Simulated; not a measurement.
# Si2W2PrC, r2SCAN: a self-consistent calculation at fixed positions

Program: an electronic-structure code (development build), plane waves with its own PAW datasets. The cell is a known structure type with other elements put in, then strained and with its atoms displaced. It was generated, and needn't be a real material.

## Input

Lengths are in Å, energies in eV and positions fractional. Keys for the starting density, mixing and convergence are left out.

```yaml
crystal:
  lattice:
    - [4.278243, -0.008559, -0.005983]
    - [-0.008559, 4.241581, -0.015673]
    - [-0.00768, -0.020119, 5.514634]
  atoms:
    - { symbol: Si, position: [0.488838, 0.520543, 0.298061] }
    - { symbol: Si, position: [0.507066, 0.526514, 0.730831] }
    - { symbol: W, position: [0.994098, 0.512222, 0.991555] }
    - { symbol: W, position: [0.49767, 0.981094, 0.997275] }
    - { symbol: Pr, position: [0.996353, 0.991, 0.52224] }
    - { symbol: C, position: [0.99275, 0.009898, 0.013109] }
kpoints:
  mp_grid: { grid: [4, 4, 3], shift: [0.5, 0.0, 0.5] }
magnetization:
  spin_polarized: false
scf:
  occupations: { method: fermi_dirac }
  lower_state_search: standard
hamiltonian:
  pseudopotentials: { kind: paw }
  xc: r2scan
basis:
  ecutwfc: 500
```

## Result

- Free energy: -29274.0602 eV per cell, -4879.0100 eV per atom (its zero depends on the PAW datasets)
- Energy extrapolated to zero smearing: -29273.8978 eV per cell
- Valence electrons: 53
- k-points at the start of the run: 24
- Spin: not polarised

Electrons near each atom are the smooth valence density's integral over a sphere (radii in Å: Si 1.40, W 1.40, Pr 1.40, C 1.06). The spheres may overlap, only waves up to 11 Å⁻¹ are summed, and the values aren't ionic charges.

| Atom | Electrons |
|---|---|
| Si 1 | 3.54 |
| Si 2 | 3.79 |
| W 3 | 12.65 |
| W 4 | 12.68 |
| Pr 5 | 10.40 |
| C 6 | 4.00 |

Long-wave Fourier components of the smooth valence density, as its integral over the cell times exp(-iG·r), in electrons:

| h k l | d, Å | Re | Im |
|---|---|---|---|
| 0 0 1 | 5.514 | 15.3 | 2.03 |
| 1 0 0 | 4.278 | 6.97 | 0.51 |
| 0 1 0 | 4.242 | 6.95 | 2.92 |
| 1 0 -1 | 3.385 | -3.06 | -0.76 |
| 1 0 1 | 3.376 | -3.44 | 1.13 |
| 0 1 -1 | 3.374 | -3.04 | 0.69 |
| 0 1 1 | 3.350 | -3.39 | 1.37 |
| 1 -1 0 | 3.018 | -4.59 | 0.40 |
| 1 1 0 | 3.006 | -4.60 | -0.63 |
| 0 0 2 | 2.757 | 18.4 | -0.48 |
| 1 -1 1 | 2.651 | -15.0 | 0.35 |
| 1 1 -1 | 2.647 | -15.2 | -1.01 |
| 1 -1 -1 | 2.644 | -15.2 | 0.22 |
| 1 1 1 | 2.631 | -14.9 | -0.93 |

This state isn't known to be the ground state.
